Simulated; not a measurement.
# BaSm2CoO5, r2SCAN +U: a self-consistent calculation at fixed positions

Program: an electronic-structure code (development build), plane waves with its own PAW datasets. The cell is a slab in vacuum. It was generated, and needn't be a real material.

## Input

Lengths are in Å, energies in eV and positions fractional. Keys for the starting density, mixing and convergence are left out.

```yaml
crystal:
  lattice:
    - [6.936401, 0.0, 0.0]
    - [-3.206298, -6.09513, 0.0]
    - [0.0, 0.0, 19.52261399]
  atoms:
    - { symbol: Ba, position: [0.747965, 0.751597, 0.56460749] }
    - { symbol: Sm, position: [0.185885, 0.591722, 0.47948133], spin: 5.0 }
    - { symbol: Sm, position: [0.602241, 0.190862, 0.47969229], spin: 5.0 }
    - { symbol: Co, position: [0.242211, 0.236593, 0.5619079], spin: 3.0 }
    - { symbol: O, position: [0.394807, 0.388585, 0.48208988] }
    - { symbol: O, position: [0.221762, 0.915449, 0.5250775] }
    - { symbol: O, position: [0.860981, 0.565043, 0.43539252] }
    - { symbol: O, position: [0.560037, 0.857769, 0.4391504] }
    - { symbol: O, position: [0.940236, 0.223729, 0.52302918] }
kpoints:
  mp_grid: { grid: [3, 3, 1], shift: [0.0, 0.5, 0.0] }
magnetization:
  spin_polarized: true
scf:
  occupations: { method: fermi_dirac, width: 0.0148 }
hamiltonian:
  pseudopotentials: { kind: paw }
  xc: r2scan
  hubbard:
    sites:
      - { species: Co, l: d, u_eff: 6.12 }
      - { species: Sm, l: f, u_eff: 4.91 }
    projectors: all-electron-ortho-atomic
efield:
  axis: 3
  dipole_correction: true
basis:
  ecutwfc: 500
```

## Result

- Free energy: -30454.8224 eV per cell, -3383.8692 eV per atom (its zero depends on the PAW datasets)
- Energy extrapolated to zero smearing: -30454.8218 eV per cell
- Valence electrons: 89
- k-points at the start of the run: 5
- Spin: collinear
- Total spin moment of the cell: about 13.0 μB

Electrons near each atom are the smooth valence density's integral over a sphere (radii in Å: Ba 1.40, Sm 1.40, Co 1.39, O 0.95). The spheres may overlap, only waves up to 11 Å⁻¹ are summed, and the values aren't ionic charges. The spin moments are the program's own, from other spheres that don't overlap.

| Atom | Electrons | Spin moment, μB |
|---|---|---|
| Ba 1 | 7.28 | 0.02 |
| Sm 2 | 13.54 | 4.92 |
| Sm 3 | 13.52 | 4.93 |
| Co 4 | 16.15 | 2.51 |
| O 5 | 5.65 | 0.03 |
| O 6 | 5.56 | -0.03 |
| O 7 | 5.49 | -0.37 |
| O 8 | 5.50 | -0.34 |
| O 9 | 5.58 | -0.02 |

Long-wave Fourier components of the smooth valence density, as its integral over the cell times exp(-iG·r), in electrons:

| h k l | d, Å | Re | Im |
|---|---|---|---|
| 0 0 1 | 19.523 | -84.4 | 2.49 |
| 0 0 2 | 9.761 | 71.8 | -3.89 |
| 0 0 3 | 6.508 | -54.2 | 3.69 |
| 1 0 0 | 6.139 | -4.45 | -13.0 |
| 0 1 0 | 6.095 | -4.95 | -12.9 |
| 1 -1 0 | 5.916 | -0.07 | -0.03 |
| 1 0 1 | 5.856 | 9.81 | 15.7 |
| 1 0 -1 | 5.856 | -1.13 | 9.85 |
| 0 1 1 | 5.818 | 9.96 | 16.1 |
| 0 1 -1 | 5.818 | -0.36 | 9.20 |
| 1 -1 1 | 5.662 | 1.39 | 11.2 |
| 1 -1 -1 | 5.662 | 1.22 | -11.3 |
| 1 0 2 | 5.197 | -14.0 | -17.6 |
| 1 0 -2 | 5.197 | 5.96 | -6.55 |

This state isn't known to be the ground state. An open f shell has many self-consistent states, and a run often ends in a higher one.
